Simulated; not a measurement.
# SBa, a composed functional: a self-consistent calculation at fixed positions

Program: an electronic-structure code (development build), plane waves with its own PAW datasets. The cell matches entry 8104341 of the Crystallography Open Database, at 1.011 times its volume per atom.

## Input

Lengths are in Å, energies in eV and positions fractional. Keys for the starting density, mixing and convergence are left out.

```yaml
crystal:
  lattice:
    - [0.0, 3.19930965, 3.19930965]
    - [3.19930965, 0.0, 3.19930965]
    - [3.19930965, 3.19930965, 0.0]
  atoms:
    - { symbol: S, position: [0.5, 0.5, 0.5] }
    - { symbol: Ba, position: [0.0, 0.0, 0.0] }
kpoints:
  mp_grid: { grid: [5, 5, 5], shift: [0.0, 0.0, 0.0] }
magnetization:
  spin_polarized: false
scf:
  occupations: { method: fermi_dirac, width: 0.0605 }
  lower_state_search: "off"
hamiltonian:
  pseudopotentials: { kind: paw }
  xc: { exchange: slater, correlation: pbe }
basis:
  ecutwfc: 420
```

## Result

- Free energy: -6572.3393 eV per cell, -3286.1697 eV per atom (its zero depends on the PAW datasets)
- Energy extrapolated to zero smearing: -6572.3393 eV per cell
- Valence electrons: 16
- k-points at the start of the run: 10
- Spin: not polarised

Electrons near each atom are the smooth valence density's integral over a sphere (radii in Å: S 1.32, Ba 1.40). The spheres may overlap, only waves up to 11 Å⁻¹ are summed, and the values aren't ionic charges.

| Atom | Electrons |
|---|---|
| S 1 | 5.21 |
| Ba 2 | 7.33 |

Long-wave Fourier components of the smooth valence density, as its integral over the cell times exp(-iG·r), in electrons:

| h k l | d, Å | Re | Im |
|---|---|---|---|
| 0 0 1 | 3.694 | 1.13 | 0.00 |
| 0 1 0 | 3.694 | 1.13 | 0.00 |
| 1 0 0 | 3.694 | 1.13 | 0.00 |
| 1 1 1 | 3.694 | 1.13 | 0.00 |
| 0 1 1 | 3.199 | 6.78 | 0.00 |
| 1 0 1 | 3.199 | 6.78 | 0.00 |
| 1 1 0 | 3.199 | 6.78 | 0.00 |
| 0 1 -1 | 2.262 | 2.89 | 0.00 |
| 1 0 -1 | 2.262 | 2.89 | 0.00 |
| 1 1 2 | 2.262 | 2.89 | 0.00 |
| 1 2 1 | 2.262 | 2.89 | 0.00 |
| 1 -1 0 | 2.262 | 2.89 | 0.00 |
| 2 1 1 | 2.262 | 2.89 | 0.00 |
| 1 1 -1 | 1.929 | 0.21 | 0.00 |

This state isn't known to be the ground state.
